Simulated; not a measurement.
# Fe4C4O12, PBE +U: a self-consistent calculation at fixed positions

Program: an electronic-structure code (development build), plane waves with its own PAW datasets. The cell matches entry 9014237 of the Crystallography Open Database, at 0.992 times its volume per atom.

## Input

Lengths are in Å, energies in eV and positions fractional. Keys for the starting density, mixing and convergence are left out.

```yaml
crystal:
  lattice:
    - [0.0, 2.63645645, 9.49398769]
    - [4.56648841, 0.0, 0.0]
    - [0.0, -2.63646642, 4.74699385]
  atoms:
    - { symbol: Fe, position: [0.0, 0.0, 0.0], spin: 4.0 }
    - { symbol: Fe, position: [0.5, 0.5, 0.0], spin: 4.0 }
    - { symbol: Fe, position: [0.0, 0.5, 0.5], spin: -4.0 }
    - { symbol: Fe, position: [0.5, 0.0, 0.5], spin: -4.0 }
    - { symbol: C, position: [0.25, 0.0, 0.25] }
    - { symbol: C, position: [0.75, 0.5, 0.25] }
    - { symbol: C, position: [0.25, 0.5, 0.75] }
    - { symbol: C, position: [0.75, 0.0, 0.75] }
    - { symbol: O, position: [0.25, 0.2779, 0.25] }
    - { symbol: O, position: [0.75, 0.7779, 0.25] }
    - { symbol: O, position: [0.38895, 0.86105, 0.9721] }
    - { symbol: O, position: [0.88895, 0.36105, 0.9721] }
    - { symbol: O, position: [0.11105, 0.86105, 0.5279] }
    - { symbol: O, position: [0.61105, 0.36105, 0.5279] }
    - { symbol: O, position: [0.25, 0.2221, 0.75] }
    - { symbol: O, position: [0.75, 0.7221, 0.75] }
    - { symbol: O, position: [0.11105, 0.63895, 0.0279] }
    - { symbol: O, position: [0.61105, 0.13895, 0.0279] }
    - { symbol: O, position: [0.38895, 0.63895, 0.4721] }
    - { symbol: O, position: [0.88895, 0.13895, 0.4721] }
kpoints:
  mp_grid: { grid: [3, 4, 5], shift: [0.5, 0.5, 0.5] }
magnetization:
  spin_polarized: true
scf:
  occupations: { method: fermi_dirac, width: 0.0148 }
hamiltonian:
  pseudopotentials: { kind: paw }
  xc: pbe
  hubbard:
    projectors: all-electron-ortho-atomic
    sites:
      - { species: Fe, l: d, u_eff: 3.91 }
      - { species: O, l: p, u_eff: 6.41 }
basis:
  ecutwfc: 420
```

## Result

- Free energy: -25693.0794 eV per cell, -1284.6540 eV per atom (its zero depends on the PAW datasets)
- Energy extrapolated to zero smearing: -25693.0794 eV per cell
- Valence electrons: 152
- k-points at the start of the run: 30
- Spin: collinear
- Total spin moment of the cell: about 0.0 μB

Electrons near each atom are the smooth valence density's integral over a sphere (radii in Å: Fe 1.40, C 1.06, O 0.95). The spheres may overlap, only waves up to 11 Å⁻¹ are summed, and the values aren't ionic charges. The spin moments are the program's own, from other spheres that don't overlap.

| Atom | Electrons | Spin moment, μB |
|---|---|---|
| Fe 1 | 15.71 | 3.44 |
| Fe 2 | 15.71 | 3.44 |
| Fe 3 | 15.71 | -3.44 |
| Fe 4 | 15.71 | -3.44 |
| C 5 | 6.10 | 0.00 |
| C 6 | 6.10 | 0.00 |
| C 7 | 6.10 | 0.00 |
| C 8 | 6.10 | 0.00 |
| O 9 | 6.12 | 0.00 |
| O 10 | 6.12 | 0.00 |
| O 11 | 6.12 | 0.00 |
| O 12 | 6.12 | 0.00 |
| O 13 | 6.12 | 0.00 |
| O 14 | 6.12 | 0.00 |
| O 15 | 6.12 | 0.00 |
| O 16 | 6.12 | 0.00 |
| O 17 | 6.12 | 0.00 |
| O 18 | 6.12 | 0.00 |
| O 19 | 6.12 | 0.00 |
| O 20 | 6.12 | 0.00 |

Long-wave Fourier components of the smooth valence density, as its integral over the cell times exp(-iG·r), in electrons:

| h k l | d, Å | Re | Im |
|---|---|---|---|
| 1 1 0 | 3.811 | 0.06 | 0.00 |
| 1 -1 0 | 3.811 | -0.06 | 0.00 |
| 1 1 1 | 3.457 | 26.9 | 0.00 |
| 1 -1 1 | 3.457 | 26.9 | 0.00 |
| 2 0 0 | 3.457 | 26.8 | 0.00 |
| 2 0 2 | 2.646 | 59.5 | 0.00 |
| 3 1 1 | 2.646 | 59.4 | 0.00 |
| 3 -1 1 | 2.646 | 59.4 | 0.00 |
| 4 0 2 | 2.373 | -11.8 | 0.00 |
| 3 1 2 | 2.311 | 0.38 | 0.00 |
| 3 -1 2 | 2.311 | -0.38 | 0.00 |
| 0 2 0 | 2.283 | 24.3 | 0.00 |
| 1 1 -1 | 2.283 | 24.2 | 0.00 |
| 1 -1 -1 | 2.283 | 24.2 | 0.00 |

This state isn't known to be the ground state.
